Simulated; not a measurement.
# Au2I6Cs2, r2SCAN: a self-consistent calculation at fixed positions

Program: an electronic-structure code (development build), plane waves with its own PAW datasets. The cell is a known structure type with other elements put in, at an estimated volume. It was generated, and needn't be a real material.

## Input

Lengths are in Å, energies in eV and positions fractional. Keys for the starting density, mixing and convergence are left out.

```yaml
crystal:
  lattice:
    - [0.0, 8.290891, 0.0]
    - [8.290891, 0.0, 0.0]
    - [4.145445, 4.145445, -6.041381]
  atoms:
    - { symbol: Au, position: [0.0, 0.0, 0.0] }
    - { symbol: Au, position: [0.5, 0.5, 0.0] }
    - { symbol: I, position: [0.222, 0.222, 0.0] }
    - { symbol: I, position: [0.222, 0.778, 0.0] }
    - { symbol: I, position: [0.778, 0.778, 0.0] }
    - { symbol: I, position: [0.778, 0.222, 0.0] }
    - { symbol: I, position: [0.7122, 0.7122, 0.5756] }
    - { symbol: I, position: [0.2878, 0.2878, 0.4244] }
    - { symbol: Cs, position: [0.75, 0.25, 0.5] }
    - { symbol: Cs, position: [0.25, 0.75, 0.5] }
kpoints:
  mp_grid: { grid: [3, 3, 3], shift: [0.0, 0.0, 0.5] }
magnetization:
  spin_polarized: false
scf:
  occupations: { method: gaussian, width: 0.1071 }
  lower_state_search: "off"
hamiltonian:
  pseudopotentials: { kind: paw }
  xc: r2scan
basis:
  ecutwfc: 500
```

## Result

- Free energy: -82875.2613 eV per cell, -8287.5261 eV per atom (its zero depends on the PAW datasets)
- Energy extrapolated to zero smearing: -82875.2613 eV per cell
- Valence electrons: 158
- k-points at the start of the run: 6
- Spin: not polarised

Electrons near each atom are the smooth valence density's integral over a sphere (radii in Å: Au 1.40, I 1.40, Cs 1.40). The spheres may overlap, only waves up to 11 Å⁻¹ are summed, and the values aren't ionic charges.

| Atom | Electrons |
|---|---|
| Au 1 | 17.97 |
| Au 2 | 17.87 |
| I 3 | 15.11 |
| I 4 | 15.11 |
| I 5 | 15.11 |
| I 6 | 15.11 |
| I 7 | 15.14 |
| I 8 | 15.14 |
| Cs 9 | 6.66 |
| Cs 10 | 6.66 |

Long-wave Fourier components of the smooth valence density, as its integral over the cell times exp(-iG·r), in electrons:

| h k l | d, Å | Re | Im |
|---|---|---|---|
| 0 1 0 | 6.836 | 3.41 | 0.00 |
| 0 1 1 | 6.836 | 3.41 | 0.00 |
| 1 0 0 | 6.836 | 3.41 | 0.00 |
| 1 0 1 | 6.836 | 3.41 | 0.00 |
| 0 0 1 | 6.041 | 52.8 | 0.00 |
| 1 -1 0 | 5.862 | 51.1 | 0.00 |
| 1 1 1 | 5.862 | 51.1 | 0.00 |
| 1 1 2 | 4.207 | 17.7 | 0.00 |
| 1 1 0 | 4.207 | 17.7 | 0.00 |
| 1 -1 1 | 4.207 | 17.7 | 0.00 |
| 1 -1 -1 | 4.207 | 17.7 | 0.00 |
| 0 2 1 | 4.145 | 16.4 | 0.00 |
| 2 0 1 | 4.145 | 16.4 | 0.00 |
| 0 1 2 | 3.623 | 23.4 | 0.00 |

This state isn't known to be the ground state.
